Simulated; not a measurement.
# SbCrCa3, ωPBEh: a self-consistent calculation at fixed positions

Program: an electronic-structure code (development build), plane waves with its own PAW datasets. The cell is a known structure type with other elements put in, at an estimated volume. It was generated, and needn't be a real material.

## Input

Lengths are in Å, energies in eV and positions fractional. Keys for the starting density, mixing and convergence are left out.

```yaml
crystal:
  lattice:
    - [4.957486, 0.0, 0.0]
    - [0.0, 4.957486, 0.0]
    - [0.0, 0.0, 4.957486]
  atoms:
    - { symbol: Sb, position: [0.5, 0.5, 0.5] }
    - { symbol: Cr, position: [0.0, 0.0, 0.0] }
    - { symbol: Ca, position: [0.0, 0.5, 0.5] }
    - { symbol: Ca, position: [0.5, 0.0, 0.5] }
    - { symbol: Ca, position: [0.5, 0.5, 0.0] }
kpoints:
  mp_grid: { grid: [2, 2, 2], shift: [0, 0, 0] }
magnetization:
  spin_polarized: false
scf:
  occupations: { method: fermi_dirac }
hamiltonian:
  pseudopotentials: { kind: paw }
  xc: wpbeh
basis:
  ecutwfc: 420
```

## Result

The hybrid ran on the mesh above. Its free energy and density were then corrected to a 4×4×4 mesh, by adding the change that a PBE run showed between the two meshes.

- Free energy: -15307.7463 eV per cell, -3061.5493 eV per atom (its zero depends on the PAW datasets)
- Valence electrons: 59
- k-points at the start of the run: 4
- Spin: not polarised

Electrons near each atom are the smooth valence density's integral over a sphere (radii in Å: Sb 1.40, Cr 1.40, Ca 1.40). The spheres may overlap, only waves up to 11 Å⁻¹ are summed, and the values aren't ionic charges.

| Atom | Electrons |
|---|---|
| Sb 1 | 14.10 |
| Cr 2 | 12.85 |
| Ca 3 | 8.87 |
| Ca 4 | 8.87 |
| Ca 5 | 8.87 |

Long-wave Fourier components of the smooth valence density, as its integral over the cell times exp(-iG·r), in electrons:

| h k l | d, Å | Re | Im |
|---|---|---|---|
| 0 0 1 | 4.957 | -8.11 | 0.00 |
| 0 1 0 | 4.957 | -8.11 | 0.00 |
| 1 0 0 | 4.957 | -8.11 | 0.00 |
| 0 1 1 | 3.506 | 14.2 | 0.00 |
| 0 1 -1 | 3.506 | 14.2 | 0.00 |
| 1 0 1 | 3.506 | 14.2 | 0.00 |
| 1 0 -1 | 3.506 | 14.2 | 0.00 |
| 1 1 0 | 3.506 | 14.2 | 0.00 |
| 1 -1 0 | 3.506 | 14.2 | 0.00 |
| 1 1 1 | 2.862 | 16.7 | 0.00 |
| 1 1 -1 | 2.862 | 16.7 | 0.00 |
| 1 -1 1 | 2.862 | 16.7 | 0.00 |
| 1 -1 -1 | 2.862 | 16.7 | 0.00 |
| 0 0 2 | 2.479 | 29.7 | 0.00 |

This state isn't known to be the ground state.
